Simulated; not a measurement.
# P2Tl2Mn2, a composed functional: a self-consistent calculation at fixed positions

Program: an electronic-structure code (development build), plane waves with its own PAW datasets. The cell is a known structure type with other elements put in, at an estimated volume. It was generated, and needn't be a real material.

## Input

Lengths are in Å, energies in eV and positions fractional. Keys for the starting density, mixing and convergence are left out.

```yaml
crystal:
  lattice:
    - [3.876611, 0.0, 0.0]
    - [0.0, 3.876611, 0.0]
    - [0.0, 0.0, 7.91354]
  atoms:
    - { symbol: P, position: [0.0, 0.5, 0.15] }
    - { symbol: P, position: [0.5, 0.0, 0.85] }
    - { symbol: Tl, position: [0.0, 0.5, 0.655] }
    - { symbol: Tl, position: [0.5, 0.0, 0.345] }
    - { symbol: Mn, position: [0.0, 0.0, 0.0] }
    - { symbol: Mn, position: [0.5, 0.5, 0.0] }
kpoints:
  mp_grid: { grid: [5, 5, 3], shift: [0.5, 0.5, 0.5] }
magnetization:
  spin_polarized: false
scf:
  occupations: { method: fermi_dirac, width: 0.0181 }
  lower_state_search: "off"
hamiltonian:
  pseudopotentials: { kind: paw }
  xc: { exchange: r2scan, correlation: pbe }
basis:
  ecutwfc: 500
```

## Result

- Free energy: -32238.8658 eV per cell, -5373.1443 eV per atom (its zero depends on the PAW datasets)
- Energy extrapolated to zero smearing: -32238.8617 eV per cell
- Valence electrons: 66
- k-points at the start of the run: 12
- Spin: not polarised

Electrons near each atom are the smooth valence density's integral over a sphere (radii in Å: P 1.39, Tl 1.40, Mn 1.40). The spheres may overlap, only waves up to 11 Å⁻¹ are summed, and the values aren't ionic charges.

| Atom | Electrons |
|---|---|
| P 1 | 4.99 |
| P 2 | 4.99 |
| Tl 3 | 11.21 |
| Tl 4 | 11.21 |
| Mn 5 | 15.04 |
| Mn 6 | 15.04 |

Long-wave Fourier components of the smooth valence density, as its integral over the cell times exp(-iG·r), in electrons:

| h k l | d, Å | Re | Im |
|---|---|---|---|
| 0 0 1 | 7.913 | 20.2 | 0.00 |
| 0 0 2 | 3.957 | 15.9 | 0.00 |
| 0 1 1 | 3.481 | 0.00 | -9.32 |
| 0 1 -1 | 3.481 | 0.00 | 9.32 |
| 1 0 1 | 3.481 | 0.00 | 9.32 |
| 1 0 -1 | 3.481 | 0.00 | -9.32 |
| 0 1 2 | 2.769 | 0.00 | 14.6 |
| 0 1 -2 | 2.769 | 0.00 | -14.6 |
| 1 0 2 | 2.769 | 0.00 | -14.6 |
| 1 0 -2 | 2.769 | 0.00 | 14.6 |
| 1 1 0 | 2.741 | 4.17 | 0.00 |
| 1 -1 0 | 2.741 | 4.17 | 0.00 |
| 0 0 3 | 2.638 | 28.3 | 0.00 |
| 1 1 1 | 2.590 | 24.0 | 0.00 |

This state isn't known to be the ground state.
